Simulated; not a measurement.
# Sm3Ge4Li4, PBE: a self-consistent calculation at fixed positions

Program: an electronic-structure code (development build), plane waves with its own PAW datasets. The cell is strained, with displaced atoms. It was generated, and needn't be a real material.

## Input

Lengths are in Å, energies in eV and positions fractional. Keys for the starting density, mixing and convergence are left out.

```yaml
crystal:
  lattice:
    - [0.074366, 6.548846, -0.042457]
    - [4.246009, 0.047959, 0.016174]
    - [2.133314, 3.343896, -6.97627]
  atoms:
    - { symbol: Sm, position: [0.010443, 0.994093, 0.00682] }
    - { symbol: Sm, position: [0.385273, 0.889287, 0.243913] }
    - { symbol: Sm, position: [0.620301, 0.12444, 0.745607] }
    - { symbol: Ge, position: [0.672657, 0.499394, 0.015283] }
    - { symbol: Ge, position: [0.319154, 0.485901, 0.002816] }
    - { symbol: Ge, position: [0.208789, 0.204072, 0.566836] }
    - { symbol: Ge, position: [0.782993, 0.779039, 0.432151] }
    - { symbol: Li, position: [0.654401, 0.344392, 0.34062] }
    - { symbol: Li, position: [0.005477, 0.36042, 0.350163] }
    - { symbol: Li, position: [0.348644, 0.652031, 0.663401] }
    - { symbol: Li, position: [0.99683, 0.66699, 0.669698] }
kpoints:
  mp_grid: { grid: [3, 5, 3], shift: [0.0, 0.0, 0.0] }
magnetization:
  spin_polarized: false
scf:
  occupations: { method: fermi_dirac }
  lower_state_search: "off"
hamiltonian:
  pseudopotentials: { kind: paw }
  xc: pbe
basis:
  ecutwfc: 420
```

## Result

- Free energy: -42724.6514 eV per cell, -3884.0592 eV per atom (its zero depends on the PAW datasets)
- Energy extrapolated to zero smearing: -42723.5095 eV per cell
- Valence electrons: 116
- k-points at the start of the run: 23
- Spin: not polarised

Electrons near each atom are the smooth valence density's integral over a sphere (radii in Å: Sm 1.40, Ge 1.40, Li 1.40). The spheres may overlap, only waves up to 11 Å⁻¹ are summed, and the values aren't ionic charges.

| Atom | Electrons |
|---|---|
| Sm 1 | 13.76 |
| Sm 2 | 13.80 |
| Sm 3 | 13.78 |
| Ge 4 | 13.26 |
| Ge 5 | 13.29 |
| Ge 6 | 13.05 |
| Ge 7 | 13.07 |
| Li 8 | 3.19 |
| Li 9 | 3.20 |
| Li 10 | 3.16 |
| Li 11 | 3.11 |

Long-wave Fourier components of the smooth valence density, as its integral over the cell times exp(-iG·r), in electrons:

| h k l | d, Å | Re | Im |
|---|---|---|---|
| 0 0 1 | 6.963 | 10.6 | -1.94 |
| 1 0 1 | 5.955 | -8.04 | -1.17 |
| 1 0 0 | 5.895 | -9.54 | -0.68 |
| 0 1 0 | 4.070 | 5.10 | -0.87 |
| 0 1 1 | 4.052 | 4.29 | 0.52 |
| 1 0 2 | 3.810 | 1.27 | -0.23 |
| 1 0 -1 | 3.763 | -3.25 | -2.26 |
| 1 1 1 | 3.599 | 15.5 | 1.99 |
| 1 -1 0 | 3.526 | 17.7 | -2.49 |
| 0 0 2 | 3.481 | 21.4 | -4.19 |
| 2 0 1 | 3.274 | 30.5 | -0.21 |
| 1 1 2 | 3.198 | 0.62 | -3.72 |
| 1 1 0 | 3.197 | -0.76 | -0.77 |
| 1 -1 1 | 3.163 | 1.04 | -1.43 |

This state isn't known to be the ground state.
